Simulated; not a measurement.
# La2, HSE06: a self-consistent calculation at fixed positions

Program: an electronic-structure code (development build), plane waves with its own PAW datasets. The cell is a known structure type with other elements put in, at an estimated volume. It was generated, and needn't be a real material.

## Input

Lengths are in Å, energies in eV and positions fractional. Keys for the starting density, mixing and convergence are left out.

```yaml
crystal:
  lattice:
    - [3.790687, 0.0, 0.0]
    - [-1.895344, 3.282833, 0.0]
    - [0.0, 0.0, 12.216283]
  atoms:
    - { symbol: La, position: [0.33333, 0.66667, 0.25] }
    - { symbol: La, position: [0.66666, 0.33333, 0.75] }
kpoints:
  mp_grid: { grid: [4, 4, 1], shift: [0, 0, 0] }
magnetization:
  spin_polarized: false
scf:
  occupations: { method: fermi_dirac }
hamiltonian:
  pseudopotentials: { kind: paw }
  xc: hse06
basis:
  ecutwfc: 420
```

## Result

The hybrid ran on the mesh above. Its free energy and density were then corrected to a 6×6×2 mesh, by adding the change that a PBE run showed between the two meshes.

- Free energy: -12506.4639 eV per cell, -6253.2319 eV per atom (its zero depends on the PAW datasets)
- Valence electrons: 22
- k-points at the start of the run: 4
- Spin: not polarised

Electrons near each atom are the smooth valence density's integral over a sphere (radii in Å: La 1.40). The spheres may overlap, only waves up to 11 Å⁻¹ are summed, and the values aren't ionic charges.

| Atom | Electrons |
|---|---|
| La 1 | 8.12 |
| La 2 | 8.12 |

Long-wave Fourier components of the smooth valence density, as its integral over the cell times exp(-iG·r), in electrons:

| h k l | d, Å | Re | Im |
|---|---|---|---|
| 0 0 2 | 6.108 | -16.5 | 0.00 |
| 0 1 0 | 3.283 | -4.30 | 0.00 |
| 1 0 0 | 3.283 | -4.30 | 0.00 |
| 1 -1 0 | 3.283 | -4.30 | 0.00 |
| 0 1 1 | 3.170 | 7.17 | 0.00 |
| 0 1 -1 | 3.170 | -7.17 | 0.00 |
| 1 -1 1 | 3.170 | 7.17 | 0.00 |
| 1 -1 -1 | 3.170 | -7.17 | 0.00 |
| 1 0 1 | 3.170 | -7.17 | 0.00 |
| 1 0 -1 | 3.170 | 7.17 | 0.00 |
| 0 0 4 | 3.054 | 8.78 | 0.00 |
| 0 1 2 | 2.892 | 3.67 | 0.00 |
| 0 1 -2 | 2.892 | 3.67 | 0.00 |
| 1 0 2 | 2.892 | 3.67 | 0.00 |

This state isn't known to be the ground state.
